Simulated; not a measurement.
# Ag4S8, r2SCAN: a self-consistent calculation at fixed positions

Program: an electronic-structure code (development build), plane waves with its own PAW datasets. The cell is a known structure type with other elements put in, then strained and with its atoms displaced. It was generated, and needn't be a real material.

## Input

Lengths are in Å, energies in eV and positions fractional. Keys for the starting density, mixing and convergence are left out.

```yaml
crystal:
  lattice:
    - [3.377903, 5.743883, -0.003406]
    - [3.393762, -5.753183, -0.002513]
    - [3.183693, -0.003823, -7.011858]
  atoms:
    - { symbol: Ag, position: [0.496963, 0.955188, 0.893395] }
    - { symbol: Ag, position: [0.013922, 0.542126, 0.322803] }
    - { symbol: S, position: [0.851856, 0.071524, 0.528986] }
    - { symbol: S, position: [0.059627, 0.79619, 0.075962] }
    - { symbol: Ag, position: [0.144852, 0.283165, 0.918324] }
    - { symbol: Ag, position: [0.2862, 0.166559, 0.408823] }
    - { symbol: S, position: [0.580388, 0.791959, 0.423041] }
    - { symbol: S, position: [0.785332, 0.575944, 0.898866] }
    - { symbol: S, position: [0.727697, 0.244036, 0.032733] }
    - { symbol: S, position: [0.187177, 0.719298, 0.536576] }
    - { symbol: S, position: [0.490256, 0.417598, 0.602736] }
    - { symbol: S, position: [0.461927, 0.504998, 0.080087] }
kpoints:
  mp_grid: { grid: [4, 4, 3], shift: [0.5, 0.5, 0.0] }
magnetization:
  spin_polarized: false
scf:
  occupations: { method: gaussian, width: 0.0267 }
  lower_state_search: "off"
hamiltonian:
  pseudopotentials: { kind: paw }
  xc: r2scan
basis:
  ecutwfc: 500
```

## Result

- Free energy: -37659.9036 eV per cell, -3138.3253 eV per atom (its zero depends on the PAW datasets)
- Energy extrapolated to zero smearing: -37659.9036 eV per cell
- Valence electrons: 124
- k-points at the start of the run: 24
- Spin: not polarised

Electrons near each atom are the smooth valence density's integral over a sphere (radii in Å: Ag 1.40, S 1.32). The spheres may overlap, only waves up to 11 Å⁻¹ are summed, and the values aren't ionic charges.

| Atom | Electrons |
|---|---|
| Ag 1 | 17.97 |
| Ag 2 | 18.26 |
| S 3 | 5.15 |
| S 4 | 5.42 |
| Ag 5 | 17.92 |
| Ag 6 | 17.99 |
| S 7 | 5.06 |
| S 8 | 5.42 |
| S 9 | 5.45 |
| S 10 | 5.20 |
| S 11 | 5.18 |
| S 12 | 5.40 |

Long-wave Fourier components of the smooth valence density, as its integral over the cell times exp(-iG·r), in electrons:

| h k l | d, Å | Re | Im |
|---|---|---|---|
| 0 0 1 | 7.009 | 6.12 | -5.76 |
| 1 -1 0 | 5.748 | -7.34 | 0.36 |
| 0 1 0 | 5.438 | -1.93 | -15.0 |
| 1 0 0 | 5.426 | 2.51 | -23.4 |
| 0 1 1 | 5.345 | 6.46 | 11.2 |
| 1 0 1 | 5.335 | -10.3 | -10.3 |
| 1 -1 1 | 4.445 | -20.0 | 16.3 |
| 1 -1 -1 | 4.444 | 7.00 | 8.65 |
| 0 1 -1 | 3.692 | 0.10 | -15.8 |
| 1 0 -1 | 3.689 | -1.16 | 20.3 |
| 0 1 2 | 3.606 | 26.0 | -3.14 |
| 1 0 2 | 3.603 | 9.93 | -4.99 |
| 0 0 2 | 3.505 | 23.6 | 42.3 |
| 1 1 1 | 3.385 | 3.67 | -4.29 |

This state isn't known to be the ground state.
